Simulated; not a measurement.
# Sb2In2, a composed functional: a self-consistent calculation at fixed positions

Program: an electronic-structure code (development build), plane waves with its own PAW datasets. The cell is a known structure type with other elements put in, then strained and with its atoms displaced. It was generated, and needn't be a real material.

## Input

Lengths are in Å, energies in eV and positions fractional. Keys for the starting density, mixing and convergence are left out.

```yaml
crystal:
  lattice:
    - [4.888682, -0.088022, -0.035622]
    - [-0.088022, 4.865982, 0.064392]
    - [-0.033957, 0.061381, 4.629018]
  atoms:
    - { symbol: Sb, position: [0.029998, 0.455845, 0.384153] }
    - { symbol: Sb, position: [0.59743, 0.02491, 0.622179] }
    - { symbol: In, position: [0.945218, 0.994214, 0.026733] }
    - { symbol: In, position: [0.544224, 0.489555, 0.969581] }
kpoints:
  mp_grid: { grid: [4, 4, 4], shift: [0.0, 0.5, 0.5] }
magnetization:
  spin_polarized: false
scf:
  occupations: { method: gaussian, width: 0.0633 }
  lower_state_search: "off"
hamiltonian:
  pseudopotentials: { kind: paw }
  xc: { exchange: slater, correlation: lda }
basis:
  ecutwfc: 420
```

## Result

- Free energy: -23585.0538 eV per cell, -5896.2635 eV per atom (its zero depends on the PAW datasets)
- Energy extrapolated to zero smearing: -23585.0522 eV per cell
- Valence electrons: 56
- k-points at the start of the run: 32
- Spin: not polarised

Electrons near each atom are the smooth valence density's integral over a sphere (radii in Å: Sb 1.40, In 1.40). The spheres may overlap, only waves up to 11 Å⁻¹ are summed, and the values aren't ionic charges.

| Atom | Electrons |
|---|---|
| Sb 1 | 13.07 |
| Sb 2 | 13.21 |
| In 3 | 11.60 |
| In 4 | 11.47 |

Long-wave Fourier components of the smooth valence density, as its integral over the cell times exp(-iG·r), in electrons:

| h k l | d, Å | Re | Im |
|---|---|---|---|
| 1 0 0 | 4.886 | 1.74 | 10.9 |
| 0 1 0 | 4.862 | 0.32 | -5.40 |
| 0 0 1 | 4.628 | 2.61 | 0.57 |
| 1 -1 0 | 3.510 | -1.74 | 8.61 |
| 0 1 1 | 3.397 | -0.47 | 12.8 |
| 1 1 0 | 3.386 | -0.85 | 7.24 |
| 1 0 -1 | 3.383 | 3.57 | 17.1 |
| 1 0 1 | 3.337 | -6.55 | -12.3 |
| 0 1 -1 | 3.309 | 0.65 | -7.02 |
| 1 -1 -1 | 2.836 | 23.7 | -5.59 |
| 1 -1 1 | 2.759 | 24.5 | -5.70 |
| 1 1 1 | 2.744 | 19.5 | -0.89 |
| 1 1 -1 | 2.722 | 27.0 | -3.98 |
| 2 0 0 | 2.443 | 19.2 | -8.88 |

This state isn't known to be the ground state.
